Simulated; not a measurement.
# I4C2H4, a composed functional: a self-consistent calculation at fixed positions

Program: an electronic-structure code (development build), plane waves with its own PAW datasets. The cell is strained, with displaced atoms. It was generated, and needn't be a real material.

## Input

Lengths are in Å, energies in eV and positions fractional. Keys for the starting density, mixing and convergence are left out.

```yaml
crystal:
  lattice:
    - [-3.809056, 0.032784, 7.310726]
    - [3.711054, 0.008193, 2.386579]
    - [-0.028168, 6.620885, 2.452544]
  atoms:
    - { symbol: I, position: [0.053741, 0.058047, 0.265771] }
    - { symbol: I, position: [0.560707, 0.556335, 0.265395] }
    - { symbol: I, position: [0.192458, 0.180604, 0.724223] }
    - { symbol: I, position: [0.685877, 0.68645, 0.722978] }
    - { symbol: C, position: [0.493943, 0.485521, 0.008952] }
    - { symbol: C, position: [0.995725, 0.994951, 0.004812] }
    - { symbol: H, position: [0.385257, 0.599571, 0.001832] }
    - { symbol: H, position: [0.87798, 0.100212, 0.997272] }
    - { symbol: H, position: [0.492203, 0.292776, 0.995828] }
    - { symbol: H, position: [0.992185, 0.77101, 0.996801] }
kpoints:
  mp_grid: { grid: [3, 4, 3], shift: [0.0, 0.0, 0.0] }
magnetization:
  spin_polarized: false
scf:
  occupations: { method: cold, width: 0.237 }
  lower_state_search: "off"
hamiltonian:
  pseudopotentials: { kind: paw }
  xc:
    exchange: { pbe: { weight: 1.0, kappa: 1.299, mu: 0.1587 } }
    correlation: lyp
basis:
  ecutwfc: 420
```

## Result

- Free energy: -30380.6770 eV per cell, -3038.0677 eV per atom (its zero depends on the PAW datasets)
- Energy extrapolated to zero smearing: -30380.6770 eV per cell
- Valence electrons: 80
- k-points at the start of the run: 19
- Spin: not polarised

Electrons near each atom are the smooth valence density's integral over a sphere (radii in Å: I 1.40, C 1.06, H 0.66). The spheres may overlap, only waves up to 11 Å⁻¹ are summed, and the values aren't ionic charges.

| Atom | Electrons |
|---|---|
| I 1 | 15.13 |
| I 2 | 15.12 |
| I 3 | 15.09 |
| I 4 | 15.08 |
| C 5 | 4.46 |
| C 6 | 4.28 |
| H 7 | 1.00 |
| H 8 | 0.92 |
| H 9 | 1.21 |
| H 10 | 0.99 |

Long-wave Fourier components of the smooth valence density, as its integral over the cell times exp(-iG·r), in electrons:

| h k l | d, Å | Re | Im |
|---|---|---|---|
| 1 0 0 | 7.823 | -0.39 | 0.38 |
| 0 0 1 | 6.611 | 2.68 | -0.47 |
| 1 0 1 | 6.030 | 0.86 | -0.79 |
| 1 0 -1 | 4.430 | -0.69 | 0.49 |
| 0 1 0 | 4.332 | 0.27 | -0.10 |
| 0 1 1 | 3.937 | -0.44 | 0.29 |
| 2 0 1 | 3.929 | 9.11 | -29.5 |
| 2 0 0 | 3.911 | 8.05 | -30.9 |
| 1 1 1 | 3.861 | 9.57 | -28.4 |
| 1 1 0 | 3.848 | 8.66 | -31.0 |
| 1 -1 0 | 3.735 | 53.4 | -0.99 |
| 1 0 2 | 3.442 | 0.18 | 0.19 |
| 0 1 -1 | 3.375 | 0.12 | -0.72 |
| 0 0 2 | 3.305 | -34.6 | -3.30 |

This state isn't known to be the ground state.
